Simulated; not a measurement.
# YCl5LiCs2, a composed functional: a self-consistent calculation at fixed positions

Program: an electronic-structure code (development build), plane waves with its own PAW datasets. The cell is a crystal's, with a point defect. It was generated, and needn't be a real material.

## Input

Lengths are in Å, energies in eV and positions fractional. Keys for the starting density, mixing and convergence are left out.

```yaml
crystal:
  lattice:
    - [-0.000916, 5.269765, 5.269012]
    - [5.266643, -0.000875, 5.268971]
    - [5.264816, 5.267898, 0.000951]
  atoms:
    - { symbol: "Y", position: [0.017284, 0.996245, 0.008045] }
    - { symbol: Cl, position: [0.755872, 0.251488, 0.248394] }
    - { symbol: Cl, position: [0.271978, 0.711763, 0.258943] }
    - { symbol: Cl, position: [0.764763, 0.240818, 0.745029] }
    - { symbol: Cl, position: [0.230875, 0.284312, 0.741269] }
    - { symbol: Cl, position: [0.74268, 0.787311, 0.24294] }
    - { symbol: Li, position: [0.498926, 0.501477, 0.495288] }
    - { symbol: Cs, position: [0.248097, 0.284585, 0.239097] }
    - { symbol: Cs, position: [0.749764, 0.753565, 0.761962] }
kpoints:
  mp_grid: { grid: [3, 3, 3], shift: [0.0, 0.0, 0.0] }
magnetization:
  spin_polarized: false
scf:
  occupations: { method: fermi_dirac, width: 0.146 }
  lower_state_search: "off"
hamiltonian:
  pseudopotentials: { kind: paw }
  xc: { exchange: slater, correlation: vwn5 }
basis:
  ecutwfc: 420
```

## Result

- Free energy: -20196.7117 eV per cell, -2244.0791 eV per atom (its zero depends on the PAW datasets)
- Energy extrapolated to zero smearing: -20196.6101 eV per cell
- Valence electrons: 67
- k-points at the start of the run: 14
- Spin: not polarised

Electrons near each atom are the smooth valence density's integral over a sphere (radii in Å: Y 1.40, Cl 1.28, Li 1.40, Cs 1.40). The spheres may overlap, only waves up to 11 Å⁻¹ are summed, and the values aren't ionic charges.

| Atom | Electrons |
|---|---|
| Y 1 | 8.84 |
| Cl 2 | 6.20 |
| Cl 3 | 6.21 |
| Cl 4 | 6.18 |
| Cl 5 | 6.20 |
| Cl 6 | 6.21 |
| Li 7 | 2.50 |
| Cs 8 | 6.66 |
| Cs 9 | 6.66 |

Long-wave Fourier components of the smooth valence density, as its integral over the cell times exp(-iG·r), in electrons:

| h k l | d, Å | Re | Im |
|---|---|---|---|
| 1 0 0 | 6.084 | 6.66 | 5.11 |
| 0 1 0 | 6.084 | 3.93 | -5.81 |
| 1 1 1 | 6.083 | 7.15 | -7.24 |
| 0 0 1 | 6.081 | 6.65 | -6.44 |
| 1 0 1 | 5.269 | 3.99 | 1.58 |
| 1 1 0 | 5.269 | 4.25 | 2.41 |
| 0 1 1 | 5.266 | 15.1 | 0.88 |
| 2 1 1 | 3.726 | 3.17 | -1.79 |
| 1 -1 0 | 3.726 | 12.1 | 5.52 |
| 0 1 -1 | 3.725 | 3.66 | 0.36 |
| 1 2 1 | 3.725 | 12.3 | 1.91 |
| 1 0 -1 | 3.724 | 12.3 | -1.31 |
| 1 1 2 | 3.724 | 12.1 | -2.44 |
| 2 0 1 | 3.178 | 4.47 | 2.20 |

This state isn't known to be the ground state.
